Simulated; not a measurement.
# Rh2Li2Sn8, a composed functional: a self-consistent calculation at fixed positions

Program: an electronic-structure code (development build), plane waves with its own PAW datasets. The cell is a known structure type with other elements put in, then strained and with its atoms displaced. It was generated, and needn't be a real material.

## Input

Lengths are in Å, energies in eV and positions fractional. Keys for the starting density, mixing and convergence are left out.

```yaml
crystal:
  lattice:
    - [-0.024438, 6.396577, -0.136523]
    - [6.242587, -0.024438, 0.043942]
    - [3.071253, 3.303577, -5.547783]
  atoms:
    - { symbol: Rh, position: [0.261003, 0.242074, 0.511478] }
    - { symbol: Rh, position: [0.751246, 0.757635, 0.467271] }
    - { symbol: Li, position: [0.962913, 0.986594, 0.020324] }
    - { symbol: Li, position: [0.532721, 0.499097, 0.983579] }
    - { symbol: Sn, position: [0.697172, 0.500336, 0.289491] }
    - { symbol: Sn, position: [0.523151, 0.039839, 0.288341] }
    - { symbol: Sn, position: [0.045444, 0.215824, 0.238386] }
    - { symbol: Sn, position: [0.226651, 0.742881, 0.233354] }
    - { symbol: Sn, position: [0.794911, 0.278073, 0.75533] }
    - { symbol: Sn, position: [0.961725, 0.788858, 0.731834] }
    - { symbol: Sn, position: [0.509922, 0.98002, 0.722999] }
    - { symbol: Sn, position: [0.298539, 0.461829, 0.754385] }
kpoints:
  mp_grid: { grid: [4, 4, 4], shift: [0.0, 0.5, 0.5] }
magnetization:
  spin_polarized: false
scf:
  occupations: { method: gaussian, width: 0.0161 }
  lower_state_search: "off"
hamiltonian:
  pseudopotentials: { kind: paw }
  xc: { exchange: r2scan, correlation: pbe }
basis:
  ecutwfc: 500
```

## Result

- Free energy: -61547.3908 eV per cell, -5128.9492 eV per atom (its zero depends on the PAW datasets)
- Energy extrapolated to zero smearing: -61547.3905 eV per cell
- Valence electrons: 152
- k-points at the start of the run: 32
- Spin: not polarised

Electrons near each atom are the smooth valence density's integral over a sphere (radii in Å: Rh 1.40, Li 1.40, Sn 1.40). The spheres may overlap, only waves up to 11 Å⁻¹ are summed, and the values aren't ionic charges.

| Atom | Electrons |
|---|---|
| Rh 1 | 16.60 |
| Rh 2 | 16.64 |
| Li 3 | 3.20 |
| Li 4 | 3.16 |
| Sn 5 | 12.50 |
| Sn 6 | 12.53 |
| Sn 7 | 12.43 |
| Sn 8 | 12.33 |
| Sn 9 | 12.39 |
| Sn 10 | 12.35 |
| Sn 11 | 12.47 |
| Sn 12 | 12.44 |

Long-wave Fourier components of the smooth valence density, as its integral over the cell times exp(-iG·r), in electrons:

| h k l | d, Å | Re | Im |
|---|---|---|---|
| 1 0 1 | 5.631 | 4.42 | -2.66 |
| 0 0 1 | 5.497 | -30.3 | -1.49 |
| 0 1 0 | 5.460 | 4.00 | -3.83 |
| 1 0 0 | 5.426 | -3.88 | 2.58 |
| 0 1 1 | 5.397 | -0.66 | -1.89 |
| 1 -1 0 | 4.482 | 8.72 | -1.33 |
| 1 1 1 | 4.450 | 6.27 | -2.64 |
| 1 -1 1 | 3.543 | -22.7 | 4.54 |
| 1 1 2 | 3.493 | -19.4 | -4.43 |
| 1 1 0 | 3.425 | -17.4 | 2.23 |
| 1 -1 -1 | 3.408 | -13.5 | 4.50 |
| 1 0 2 | 3.240 | -12.3 | -6.62 |
| 2 0 1 | 3.196 | -4.36 | 2.31 |
| 0 1 -1 | 3.179 | -5.28 | 0.80 |

This state isn't known to be the ground state.
